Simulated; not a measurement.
# CeSb, a composed functional: a self-consistent calculation at fixed positions

Program: an electronic-structure code (development build), plane waves with its own PAW datasets. The cell is a known structure type with other elements put in, at an estimated volume. It was generated, and needn't be a real material.

## Input

Lengths are in Å, energies in eV and positions fractional. Keys for the starting density, mixing and convergence are left out.

```yaml
crystal:
  lattice:
    - [0.0, 3.151939, 3.151939]
    - [3.151939, 0.0, 3.151939]
    - [3.151939, 3.151939, 0.0]
  atoms:
    - { symbol: Ce, position: [0.0, 0.0, 0.0] }
    - { symbol: Sb, position: [0.5, 0.5, 0.5] }
kpoints:
  mp_grid: { grid: [5, 5, 5], shift: [0.0, 0.0, 0.0] }
magnetization:
  spin_polarized: false
scf:
  occupations: { method: fermi_dirac }
  lower_state_search: "off"
hamiltonian:
  pseudopotentials: { kind: paw }
  xc:
    exchange: { pbe: { weight: 1.0, kappa: 0.471, mu: 0.1246 } }
    correlation: lda
basis:
  ecutwfc: 420
```

## Result

- Free energy: -12991.9914 eV per cell, -6495.9957 eV per atom (its zero depends on the PAW datasets)
- Energy extrapolated to zero smearing: -12991.8636 eV per cell
- Valence electrons: 27
- k-points at the start of the run: 10
- Spin: not polarised

Electrons near each atom are the smooth valence density's integral over a sphere (radii in Å: Ce 1.40, Sb 1.40). The spheres may overlap, only waves up to 11 Å⁻¹ are summed, and the values aren't ionic charges.

| Atom | Electrons |
|---|---|
| Ce 1 | 9.34 |
| Sb 2 | 13.35 |

Long-wave Fourier components of the smooth valence density, as its integral over the cell times exp(-iG·r), in electrons:

| h k l | d, Å | Re | Im |
|---|---|---|---|
| 0 1 0 | 3.639 | -4.32 | 0.00 |
| 1 0 0 | 3.639 | -4.32 | 0.00 |
| 0 0 1 | 3.639 | -4.32 | 0.00 |
| 1 1 1 | 3.639 | -4.32 | 0.00 |
| 0 1 1 | 3.152 | 14.2 | 0.00 |
| 1 0 1 | 3.152 | 14.2 | 0.00 |
| 1 1 0 | 3.152 | 14.2 | 0.00 |
| 0 1 -1 | 2.229 | 8.94 | 0.00 |
| 1 0 -1 | 2.229 | 8.94 | 0.00 |
| 1 1 2 | 2.229 | 8.94 | 0.00 |
| 1 2 1 | 2.229 | 8.94 | 0.00 |
| 1 -1 0 | 2.229 | 8.94 | 0.00 |
| 2 1 1 | 2.229 | 8.94 | 0.00 |
| 0 2 1 | 1.901 | -4.18 | 0.00 |

This state isn't known to be the ground state.
